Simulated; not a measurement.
# Ru2Si2Lu, PBE +U: a self-consistent calculation at fixed positions

Program: an electronic-structure code (development build), plane waves with its own PAW datasets. The cell is a known structure type with other elements put in, at an estimated volume. It was generated, and needn't be a real material.

## Input

Lengths are in Å, energies in eV and positions fractional. Keys for the starting density, mixing and convergence are left out.

```yaml
crystal:
  lattice:
    - [0.0, 4.05938, 0.0]
    - [4.05938, 0.0, 0.0]
    - [2.02969, 2.02969, -4.717292]
  atoms:
    - { symbol: Ru, position: [0.75, 0.25, 0.5] }
    - { symbol: Ru, position: [0.25, 0.75, 0.5] }
    - { symbol: Si, position: [0.375, 0.375, 0.25] }
    - { symbol: Si, position: [0.625, 0.625, 0.75] }
    - { symbol: Lu, position: [0.0, 0.0, 0.0] }
kpoints:
  mp_grid: { grid: [5, 5, 4], shift: [0.0, 0.0, 0.0] }
magnetization:
  spin_polarized: false
scf:
  occupations: { method: fermi_dirac }
  lower_state_search: "off"
hamiltonian:
  pseudopotentials: { kind: paw }
  xc: pbe
  hubbard:
    projectors: all-electron-ortho-atomic
    sites: [{ species: Lu, l: f, u_eff: 5.62 }]
basis:
  ecutwfc: 420
```

## Result

- Free energy: -27765.5895 eV per cell, -5553.1179 eV per atom (its zero depends on the PAW datasets)
- Energy extrapolated to zero smearing: -27765.5502 eV per cell
- Valence electrons: 65
- k-points at the start of the run: 33
- Spin: not polarised

Electrons near each atom are the smooth valence density's integral over a sphere (radii in Å: Ru 1.40, Si 1.40, Lu 1.40). The spheres may overlap, only waves up to 11 Å⁻¹ are summed, and the values aren't ionic charges.

| Atom | Electrons |
|---|---|
| Ru 1 | 15.61 |
| Ru 2 | 15.61 |
| Si 3 | 4.20 |
| Si 4 | 4.20 |
| Lu 5 | 22.87 |

Eigenvalues of the Hubbard occupation matrices (for one spin):

- Lu 5 4f: 1.00 1.00 1.00 1.00 1.00 1.00 1.00

Long-wave Fourier components of the smooth valence density, as its integral over the cell times exp(-iG·r), in electrons:

| h k l | d, Å | Re | Im |
|---|---|---|---|
| 0 0 1 | 4.717 | -4.97 | 0.00 |
| 0 1 0 | 3.729 | 16.7 | 0.00 |
| 0 1 1 | 3.729 | 16.7 | 0.00 |
| 1 0 0 | 3.729 | 16.7 | 0.00 |
| 1 0 1 | 3.729 | 16.7 | 0.00 |
| 1 1 1 | 2.870 | 0.07 | 0.00 |
| 1 -1 0 | 2.870 | 0.07 | 0.00 |
| 0 1 2 | 2.486 | 15.9 | 0.00 |
| 0 1 -1 | 2.486 | 15.9 | 0.00 |
| 1 0 2 | 2.486 | 15.9 | 0.00 |
| 1 0 -1 | 2.486 | 15.9 | 0.00 |
| 1 1 0 | 2.452 | 30.5 | 0.00 |
| 1 1 2 | 2.452 | 30.5 | 0.00 |
| 1 -1 1 | 2.452 | 30.5 | 0.00 |

This state isn't known to be the ground state.
